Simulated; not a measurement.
# ErB2Co3, a composed functional: a self-consistent calculation at fixed positions

Program: an electronic-structure code (development build), plane waves with its own PAW datasets. The cell is a slab in vacuum. It was generated, and needn't be a real material.

## Input

Lengths are in Å, energies in eV and positions fractional. Keys for the starting density, mixing and convergence are left out.

```yaml
crystal:
  lattice:
    - [5.069463, 0.0, 0.0]
    - [-0.02042, 3.073262, 0.0]
    - [0.0, 0.0, 19.82585343]
  atoms:
    - { symbol: Er, position: [0.054193, 0.002872, 0.42873312] }
    - { symbol: B, position: [0.546437, 0.064279, 0.50187094] }
    - { symbol: B, position: [0.035049, 0.045002, 0.57126688] }
    - { symbol: Co, position: [0.778829, 0.534142, 0.53195695] }
    - { symbol: Co, position: [0.28825, 0.521958, 0.53942813] }
    - { symbol: Co, position: [0.59224, 0.464749, 0.43809543] }
kpoints:
  mp_grid: { grid: [4, 6, 1], shift: [0.5, 0.5, 0.0] }
magnetization:
  spin_polarized: false
scf:
  occupations: { method: gaussian, width: 0.1748 }
  lower_state_search: "off"
hamiltonian:
  pseudopotentials: { kind: paw }
  xc:
    exchange: { pbe: { weight: 1.0, kappa: 0.975, mu: 0.2468 } }
    correlation: { pbe: { weight: 1.0, beta: 0.0616 } }
efield:
  axis: 3
  dipole_correction: true
  amplitude: 0.123
basis:
  ecutwfc: 420
```

## Result

- Free energy: -27858.8267 eV per cell, -4643.1378 eV per atom (its zero depends on the PAW datasets)
- Energy extrapolated to zero smearing: -27858.6198 eV per cell
- Valence electrons: 79
- k-points at the start of the run: 12
- Spin: not polarised

Electrons near each atom are the smooth valence density's integral over a sphere (radii in Å: Er 1.40, B 1.15, Co 1.39). The spheres may overlap, only waves up to 11 Å⁻¹ are summed, and the values aren't ionic charges.

| Atom | Electrons |
|---|---|
| Er 1 | 20.11 |
| B 2 | 3.30 |
| B 3 | 2.55 |
| Co 4 | 17.37 |
| Co 5 | 17.00 |
| Co 6 | 17.23 |

Long-wave Fourier components of the smooth valence density, as its integral over the cell times exp(-iG·r), in electrons:

| h k l | d, Å | Re | Im |
|---|---|---|---|
| 0 0 1 | 19.826 | -73.6 | -6.97 |
| 0 0 2 | 9.913 | 59.0 | 11.4 |
| 0 0 3 | 6.609 | -38.6 | -11.6 |
| 1 0 0 | 5.069 | 3.82 | 2.55 |
| 0 0 4 | 4.957 | 16.9 | 7.47 |
| 1 0 1 | 4.911 | -1.50 | -4.77 |
| 1 0 -1 | 4.911 | -4.26 | -0.61 |
| 1 0 2 | 4.513 | -2.19 | 6.56 |
| 1 0 -2 | 4.513 | 2.98 | -0.43 |
| 1 0 3 | 4.022 | 6.22 | -7.32 |
| 1 0 -3 | 4.022 | -0.73 | 0.28 |
| 0 0 5 | 3.965 | 2.48 | 0.21 |
| 1 0 4 | 3.544 | -9.40 | 6.70 |
| 1 0 -4 | 3.544 | -1.48 | 0.98 |

This state isn't known to be the ground state.
